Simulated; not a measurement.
# ZnCa2N2Tl4Li4, r2SCAN: a self-consistent calculation at fixed positions

Program: an electronic-structure code (development build), plane waves with its own PAW datasets. The cell is a stack of two films. It was generated, and needn't be a real material.

## Input

Lengths are in Å, energies in eV and positions fractional. Keys for the starting density, mixing and convergence are left out.

```yaml
crystal:
  lattice:
    - [3.581059, 0.038891, -0.01921]
    - [0.046775, 4.19274, -0.009663]
    - [-0.08998, -0.037632, 16.414117]
  atoms:
    - { symbol: Zn, position: [0.523742, 0.738107, 0.279353] }
    - { symbol: Ca, position: [0.532504, 0.773258, 0.063508] }
    - { symbol: Ca, position: [0.003039, 0.279797, 0.178094] }
    - { symbol: "N", position: [0.536368, 0.764156, 0.189129] }
    - { symbol: "N", position: [0.038449, 0.250891, 0.044985] }
    - { symbol: Tl, position: [0.820218, 0.630538, 0.420437] }
    - { symbol: Tl, position: [0.791164, 0.139055, 0.587033] }
    - { symbol: Tl, position: [0.770616, 0.655641, 0.754921] }
    - { symbol: Tl, position: [0.79667, 0.131204, 0.917525] }
    - { symbol: Li, position: [0.298026, 0.143031, 0.413397] }
    - { symbol: Li, position: [0.273311, 0.661826, 0.579761] }
    - { symbol: Li, position: [0.294466, 0.159729, 0.752199] }
    - { symbol: Li, position: [0.301732, 0.640676, 0.917978] }
kpoints:
  mp_grid: { grid: [5, 4, 2], shift: [0.5, 0.0, 0.0] }
magnetization:
  spin_polarized: false
scf:
  occupations: { method: fermi_dirac, width: 0.1429 }
  lower_state_search: "off"
hamiltonian:
  pseudopotentials: { kind: paw }
  xc: r2scan
basis:
  ecutwfc: 500
```

## Result

- Free energy: -54393.9119 eV per cell, -4184.1471 eV per atom (its zero depends on the PAW datasets)
- Energy extrapolated to zero smearing: -54393.7829 eV per cell
- Valence electrons: 106
- k-points at the start of the run: 22
- Spin: not polarised

Electrons near each atom are the smooth valence density's integral over a sphere (radii in Å: Zn 1.40, Ca 1.40, N 1.02, Tl 1.40, Li 1.40). The spheres may overlap, only waves up to 11 Å⁻¹ are summed, and the values aren't ionic charges.

| Atom | Electrons |
|---|---|
| Zn 1 | 12.69 |
| Ca 2 | 8.73 |
| Ca 3 | 8.58 |
| N 4 | 5.27 |
| N 5 | 4.67 |
| Tl 6 | 11.41 |
| Tl 7 | 11.33 |
| Tl 8 | 11.34 |
| Tl 9 | 11.41 |
| Li 10 | 2.69 |
| Li 11 | 2.71 |
| Li 12 | 2.71 |
| Li 13 | 2.75 |

Long-wave Fourier components of the smooth valence density, as its integral over the cell times exp(-iG·r), in electrons:

| h k l | d, Å | Re | Im |
|---|---|---|---|
| 0 0 1 | 16.413 | 4.63 | -6.41 |
| 0 0 2 | 8.207 | -1.75 | -2.54 |
| 0 0 3 | 5.471 | -1.45 | 1.52 |
| 0 1 0 | 4.192 | 0.08 | 10.4 |
| 0 0 4 | 4.103 | 1.77 | 2.87 |
| 0 1 -1 | 4.066 | -5.65 | -9.40 |
| 0 1 1 | 4.057 | 15.5 | -0.71 |
| 0 1 -2 | 3.740 | 14.7 | -9.31 |
| 0 1 2 | 3.727 | -0.57 | -17.9 |
| 1 0 0 | 3.580 | -2.08 | 26.2 |
| 1 0 -1 | 3.506 | 5.58 | -13.0 |
| 1 0 1 | 3.490 | -8.91 | 4.89 |
| 0 1 -3 | 3.335 | -10.0 | -8.62 |
| 0 1 3 | 3.320 | 14.0 | 18.7 |

This state isn't known to be the ground state.
